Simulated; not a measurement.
# SrF3Co, PBE +U: a self-consistent calculation at fixed positions

Program: an electronic-structure code (development build), plane waves with its own PAW datasets. The cell is a crystal's, with a point defect. It was generated, and needn't be a real material.

## Input

Lengths are in Å, energies in eV and positions fractional. Keys for the starting density, mixing and convergence are left out.

```yaml
crystal:
  lattice:
    - [3.997237, 0.01474, 0.000373]
    - [0.01474, 4.014968, 0.01091]
    - [0.000373, 0.01091, 4.025713]
  atoms:
    - { symbol: Sr, position: [0.931699, 0.014628, 0.018965] }
    - { symbol: F, position: [0.970198, 0.579524, 0.516164] }
    - { symbol: F, position: [0.524482, 0.018952, 0.483209] }
    - { symbol: F, position: [0.479909, 0.500764, 0.004279] }
    - { symbol: Co, position: [0.487967, 0.473131, 0.470986] }
kpoints:
  mp_grid: { grid: [5, 5, 5], shift: [0.0, 0.5, 0.0] }
magnetization:
  spin_polarized: true
scf:
  occupations: { method: fermi_dirac }
hamiltonian:
  pseudopotentials: { kind: paw }
  xc: pbe
  hubbard: { projectors: atomic, sites: [{ species: Co, l: d, u_eff: 3.4 }] }
basis:
  ecutwfc: 420
```

## Result

- Free energy: -11097.1524 eV per cell, -2219.4305 eV per atom (its zero depends on the PAW datasets)
- Energy extrapolated to zero smearing: -11097.1466 eV per cell
- Valence electrons: 48
- k-points at the start of the run: 63
- Spin: collinear
- Total spin moment of the cell: about 2.0 μB

Electrons near each atom are the smooth valence density's integral over a sphere (radii in Å: Sr 1.40, F 0.96, Co 1.39). The spheres may overlap, only waves up to 11 Å⁻¹ are summed, and the values aren't ionic charges. The spin moments are the program's own, from other spheres that don't overlap.

| Atom | Electrons | Spin moment, μB |
|---|---|---|
| Sr 1 | 7.97 | 0.00 |
| F 2 | 6.74 | 0.04 |
| F 3 | 6.79 | 0.02 |
| F 4 | 6.76 | 0.03 |
| Co 5 | 17.27 | 1.69 |

Eigenvalues of the Hubbard occupation matrices (spin up; spin down):

- Co 5 3d: 0.98 0.98 0.99 0.99 0.99; 0.10 0.12 0.96 0.97 0.97

Long-wave Fourier components of the smooth valence density, as its integral over the cell times exp(-iG·r), in electrons:

| h k l | d, Å | Re | Im |
|---|---|---|---|
| 0 0 1 | 4.026 | -14.1 | -3.51 |
| 0 1 0 | 4.015 | -13.4 | -0.70 |
| 1 0 0 | 3.997 | -14.8 | 2.80 |
| 0 1 1 | 2.850 | 9.57 | 0.55 |
| 1 1 0 | 2.843 | 11.2 | 8.21 |
| 1 0 1 | 2.837 | 10.8 | 3.25 |
| 1 0 -1 | 2.836 | 10.7 | -2.76 |
| 0 1 -1 | 2.835 | 11.1 | -1.04 |
| 1 -1 0 | 2.822 | 11.9 | -1.50 |
| 1 1 1 | 2.327 | 6.59 | -6.07 |
| 1 1 -1 | 2.318 | 5.34 | -1.29 |
| 1 -1 -1 | 2.315 | 4.43 | 8.23 |
| 1 -1 1 | 2.307 | 5.05 | 3.62 |
| 0 0 2 | 2.013 | 23.2 | 2.78 |

This state isn't known to be the ground state.
